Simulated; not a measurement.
# Hf, a composed functional: a self-consistent calculation at fixed positions

Program: an electronic-structure code (development build), plane waves with its own PAW datasets. The system is an isolated atom, molecule or cluster in a periodic box.

## Input

Lengths are in Å, energies in eV and positions fractional. Keys for the starting density, mixing and convergence are left out.

```yaml
crystal:
  lattice:
    - [8.700322, 0.0, 0.0]
    - [0.0, 8.951003, 0.0]
    - [0.0, 0.0, 9.174687]
  atoms:
    - { symbol: Hf, position: [0.5, 0.5, 0.5], spin: 2.0 }
kpoints:
  mp_grid: { grid: [1, 1, 1], shift: [0.0, 0.0, 0.0] }
magnetization:
  spin_polarized: true
scf:
  occupations: { method: gaussian, width: 0.0113 }
hamiltonian:
  pseudopotentials: { kind: paw }
  xc: { exchange: { rpw86: 0.25, pbe: 0.75 }, correlation: pbesol }
basis:
  ecutwfc: 420
```

## Result

- Free energy: -15747.2981 eV per cell, -15747.2981 eV per atom (its zero depends on the PAW datasets)
- Energy extrapolated to zero smearing: -15747.2981 eV per cell
- Valence electrons: 26
- k-points at the start of the run: 1
- Spin: collinear
- Total spin moment of the cell: about 2.0 μB

Electrons near each atom are the smooth valence density's integral over a sphere (radii in Å: Hf 1.40). The spheres may overlap, only waves up to 11 Å⁻¹ are summed, and the values aren't ionic charges. The spin moments are the program's own, from other spheres that don't overlap.

| Atom | Electrons | Spin moment, μB |
|---|---|---|
| Hf 1 | 23.68 | 1.99 |

Long-wave Fourier components of the smooth valence density, as its integral over the cell times exp(-iG·r), in electrons:

| h k l | d, Å | Re | Im |
|---|---|---|---|
| 0 0 1 | 9.175 | -24.5 | 0.00 |
| 0 1 0 | 8.951 | -24.5 | 0.00 |
| 1 0 0 | 8.700 | -24.4 | 0.00 |
| 0 1 1 | 6.407 | 23.2 | 0.00 |
| 0 1 -1 | 6.407 | 23.2 | 0.00 |
| 1 0 1 | 6.313 | 23.2 | 0.00 |
| 1 0 -1 | 6.313 | 23.2 | 0.00 |
| 1 1 0 | 6.239 | 23.1 | 0.00 |
| 1 -1 0 | 6.239 | 23.1 | 0.00 |
| 1 1 1 | 5.159 | -22.0 | 0.00 |
| 1 1 -1 | 5.159 | -22.0 | 0.00 |
| 1 -1 1 | 5.159 | -22.0 | 0.00 |
| 1 -1 -1 | 5.159 | -22.0 | 0.00 |
| 0 0 2 | 4.587 | 21.3 | 0.00 |

This state isn't known to be the ground state.
